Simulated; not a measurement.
# F6PdZn, PBE with spin-orbit coupling: a self-consistent calculation at fixed positions

Program: an electronic-structure code (development build), plane waves with its own PAW datasets. The cell is strained, with displaced atoms. It was generated, and needn't be a real material.

## Input

Lengths are in Å, energies in eV and positions fractional. Keys for the starting density, mixing and convergence are left out.

```yaml
crystal:
  lattice:
    - [2.34396, 4.217172, -0.004045]
    - [-2.469797, 4.289824, -0.008888]
    - [0.046411, -2.842549, 4.465908]
  atoms:
    - { symbol: F, position: [0.26356, 0.660117, 0.811484] }
    - { symbol: F, position: [0.970899, 0.209072, 0.810236] }
    - { symbol: F, position: [0.66529, 0.897852, 0.830575] }
    - { symbol: F, position: [0.729977, 0.380706, 0.232472] }
    - { symbol: F, position: [0.064247, 0.761079, 0.227384] }
    - { symbol: F, position: [0.395615, 0.102942, 0.239372] }
    - { symbol: Pd, position: [0.010796, 0.945825, 0.997425], spin: 1, spin_axis: [0.00877, -0.53694, 0.84358] }
    - { symbol: Zn, position: [0.436189, 0.522923, 0.52268] }
kpoints:
  mp_grid: { grid: [5, 5, 4], shift: [0.5, 0.5, 0.0] }
magnetization:
  noncollinear: true
  spin_orbit: true
scf:
  occupations: { method: fermi_dirac }
hamiltonian:
  pseudopotentials: { kind: paw_fr }
  xc: pbe
basis:
  ecutwfc: 420
```

## Result

- Free energy: -15133.6114 eV per cell, -1891.7014 eV per atom (its zero depends on the PAW datasets)
- Energy extrapolated to zero smearing: -15133.6114 eV per cell
- Valence electrons: 72
- k-points at the start of the run: 100
- Spin: spinor wavefunctions, with every site's spin moment under 0.01 μB

Electrons near each atom are the smooth valence density's integral over a sphere (radii in Å: F 0.96, Pd 1.40, Zn 1.40). The spheres may overlap, only waves up to 11 Å⁻¹ are summed, and the values aren't ionic charges.

| Atom | Electrons |
|---|---|
| F 1 | 7.16 |
| F 2 | 6.72 |
| F 3 | 7.09 |
| F 4 | 6.69 |
| F 5 | 6.90 |
| F 6 | 6.73 |
| Pd 7 | 20.91 |
| Zn 8 | 11.71 |

Long-wave Fourier components of the smooth valence density, as its integral over the cell times exp(-iG·r), in electrons:

| h k l | d, Å | Re | Im |
|---|---|---|---|
| 0 0 1 | 4.462 | 14.2 | -0.15 |
| 1 1 -1 | 4.056 | 3.25 | -0.99 |
| 0 1 0 | 4.041 | 7.42 | 6.83 |
| 1 0 0 | 3.951 | 7.11 | -4.27 |
| 0 1 -1 | 3.589 | 26.6 | 3.82 |
| 1 1 0 | 3.584 | 24.5 | 6.70 |
| 1 0 -1 | 3.518 | 21.1 | 1.90 |
| 1 1 -2 | 2.633 | 12.8 | 6.10 |
| 0 1 1 | 2.623 | 14.6 | 4.27 |
| 1 0 1 | 2.602 | 18.2 | 4.08 |
| 1 2 -1 | 2.475 | 1.85 | 5.63 |
| 2 1 -1 | 2.411 | -4.15 | 7.83 |
| 1 -1 0 | 2.406 | 6.44 | -0.44 |
| 0 1 -2 | 2.267 | 1.25 | -0.39 |

This state isn't known to be the ground state.
